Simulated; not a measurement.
# Be8, r2SCAN: a self-consistent calculation at fixed positions

Program: an electronic-structure code (development build), plane waves with its own PAW datasets. The cell is a slab in vacuum. It was generated, and needn't be a real material.

## Input

Lengths are in Å, energies in eV and positions fractional. Keys for the starting density, mixing and convergence are left out.

```yaml
crystal:
  lattice:
    - [3.645651, 0.0, 0.0]
    - [0.061942, 2.318577, 0.0]
    - [0.0, 0.0, 24.13932059]
  atoms:
    - { symbol: Be, position: [0.262625, 0.958052, 0.38721206] }
    - { symbol: Be, position: [0.193401, 0.475632, 0.46617212] }
    - { symbol: Be, position: [0.185731, 0.062281, 0.55543792] }
    - { symbol: Be, position: [0.27738, 0.56604, 0.64787741] }
    - { symbol: Be, position: [0.796628, 0.453448, 0.35212259] }
    - { symbol: Be, position: [0.691871, 0.014235, 0.4418096] }
    - { symbol: Be, position: [0.707004, 0.510577, 0.52776673] }
    - { symbol: Be, position: [0.709697, 0.924697, 0.61680567] }
kpoints:
  mp_grid: { grid: [5, 8, 1], shift: [0.5, 0.5, 0.0] }
magnetization:
  spin_polarized: false
scf:
  occupations: { method: fermi_dirac }
  lower_state_search: "off"
hamiltonian:
  pseudopotentials: { kind: paw }
  xc: r2scan
efield:
  axis: 3
  dipole_correction: true
  amplitude: 0.029
basis:
  ecutwfc: 500
```

## Result

- Free energy: -743.4482 eV per cell, -92.9310 eV per atom (its zero depends on the PAW datasets)
- Energy extrapolated to zero smearing: -743.4194 eV per cell
- Valence electrons: 16
- k-points at the start of the run: 20
- Spin: not polarised

Electrons near each atom are the smooth valence density's integral over a sphere (radii in Å: Be 1.31). The spheres may overlap, only waves up to 11 Å⁻¹ are summed, and the values aren't ionic charges.

| Atom | Electrons |
|---|---|
| Be 1 | 2.12 |
| Be 2 | 2.21 |
| Be 3 | 2.05 |
| Be 4 | 1.81 |
| Be 5 | 1.74 |
| Be 6 | 2.19 |
| Be 7 | 2.14 |
| Be 8 | 2.03 |

Long-wave Fourier components of the smooth valence density, as its integral over the cell times exp(-iG·r), in electrons:

| h k l | d, Å | Re | Im |
|---|---|---|---|
| 0 0 1 | 24.139 | -12.8 | -0.07 |
| 0 0 2 | 12.070 | 5.68 | 0.17 |
| 0 0 3 | 8.046 | 0.60 | -0.28 |
| 0 0 4 | 6.035 | -2.85 | 0.34 |
| 0 0 5 | 4.828 | 1.62 | -0.28 |
| 0 0 6 | 4.023 | 0.42 | 0.11 |
| 1 0 0 | 3.644 | -0.12 | -0.03 |
| 1 0 1 | 3.603 | 0.32 | -0.31 |
| 1 0 -1 | 3.603 | -0.17 | 0.35 |
| 1 0 2 | 3.489 | -0.10 | 0.34 |
| 1 0 -2 | 3.489 | 0.19 | -0.34 |
| 0 0 7 | 3.449 | -1.20 | 0.08 |
| 1 0 3 | 3.320 | -0.41 | -0.05 |
| 1 0 -3 | 3.320 | 0.07 | -0.02 |

This state isn't known to be the ground state.
